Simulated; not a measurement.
# F6Cs2Cu, PBE: a self-consistent calculation at fixed positions

Program: an electronic-structure code (development build), plane waves with its own PAW datasets. The cell is strained, with displaced atoms. It was generated, and needn't be a real material.

## Input

Lengths are in Å, energies in eV and positions fractional. Keys for the starting density, mixing and convergence are left out.

```yaml
crystal:
  lattice:
    - [-3.184616, 3.208291, 4.549073]
    - [3.213141, -3.252992, 4.600887]
    - [3.14863, 3.217007, -4.580703]
  atoms:
    - { symbol: F, position: [0.184505, 0.191473, 0.985513] }
    - { symbol: F, position: [0.807168, 0.791612, 0.013124] }
    - { symbol: F, position: [0.195513, 0.205083, 0.391872] }
    - { symbol: F, position: [0.198287, 0.807558, 0.003338] }
    - { symbol: F, position: [0.800484, 0.798564, 0.615477] }
    - { symbol: F, position: [0.809897, 0.212252, 0.994691] }
    - { symbol: Cs, position: [0.742496, 0.233056, 0.495051] }
    - { symbol: Cs, position: [0.250555, 0.753488, 0.502172] }
    - { symbol: Cu, position: [0.99662, 0.994262, 0.995927] }
kpoints:
  mp_grid: { grid: [4, 4, 4], shift: [0.0, 0.5, 0.5] }
magnetization:
  spin_polarized: false
scf:
  occupations: { method: fermi_dirac, width: 0.0142 }
  lower_state_search: "off"
hamiltonian:
  pseudopotentials: { kind: paw }
  xc: pbe
total_charge: -1
basis:
  ecutwfc: 420
```

## Result

- Free energy: -22814.7442 eV per cell, -2534.9716 eV per atom (its zero depends on the PAW datasets)
- Energy extrapolated to zero smearing: -22814.7359 eV per cell
- Valence electrons: 80
- k-points at the start of the run: 32
- Spin: not polarised

Electrons near each atom are the smooth valence density's integral over a sphere (radii in Å: F 0.96, Cs 1.40, Cu 1.40). The spheres may overlap, only waves up to 11 Å⁻¹ are summed, and the values aren't ionic charges.

| Atom | Electrons |
|---|---|
| F 1 | 6.73 |
| F 2 | 6.70 |
| F 3 | 6.73 |
| F 4 | 6.74 |
| F 5 | 6.77 |
| F 6 | 6.71 |
| Cs 7 | 6.72 |
| Cs 8 | 6.72 |
| Cu 9 | 21.10 |

Long-wave Fourier components of the smooth valence density, as its integral over the cell times exp(-iG·r), in electrons:

| h k l | d, Å | Re | Im |
|---|---|---|---|
| 0 1 -1 | 5.282 | 28.2 | 0.13 |
| 0 1 0 | 5.238 | 29.4 | 0.55 |
| 1 0 0 | 5.234 | 30.3 | 0.43 |
| 1 0 -1 | 5.208 | 30.4 | 0.06 |
| 1 1 -1 | 4.575 | 20.7 | -1.76 |
| 1 -1 0 | 4.546 | 21.1 | -0.44 |
| 0 0 1 | 4.495 | 21.6 | 0.68 |
| 0 2 -1 | 3.243 | 13.6 | 1.47 |
| 1 -1 1 | 3.212 | 15.1 | -0.59 |
| 1 1 -2 | 3.210 | 14.8 | -1.82 |
| 2 0 -1 | 3.207 | 15.4 | 1.10 |
| 1 1 0 | 3.203 | 14.8 | -0.43 |
| 1 -1 -1 | 3.181 | 14.9 | -1.84 |
| 1 2 -2 | 2.766 | 13.4 | -0.49 |

This state isn't known to be the ground state.
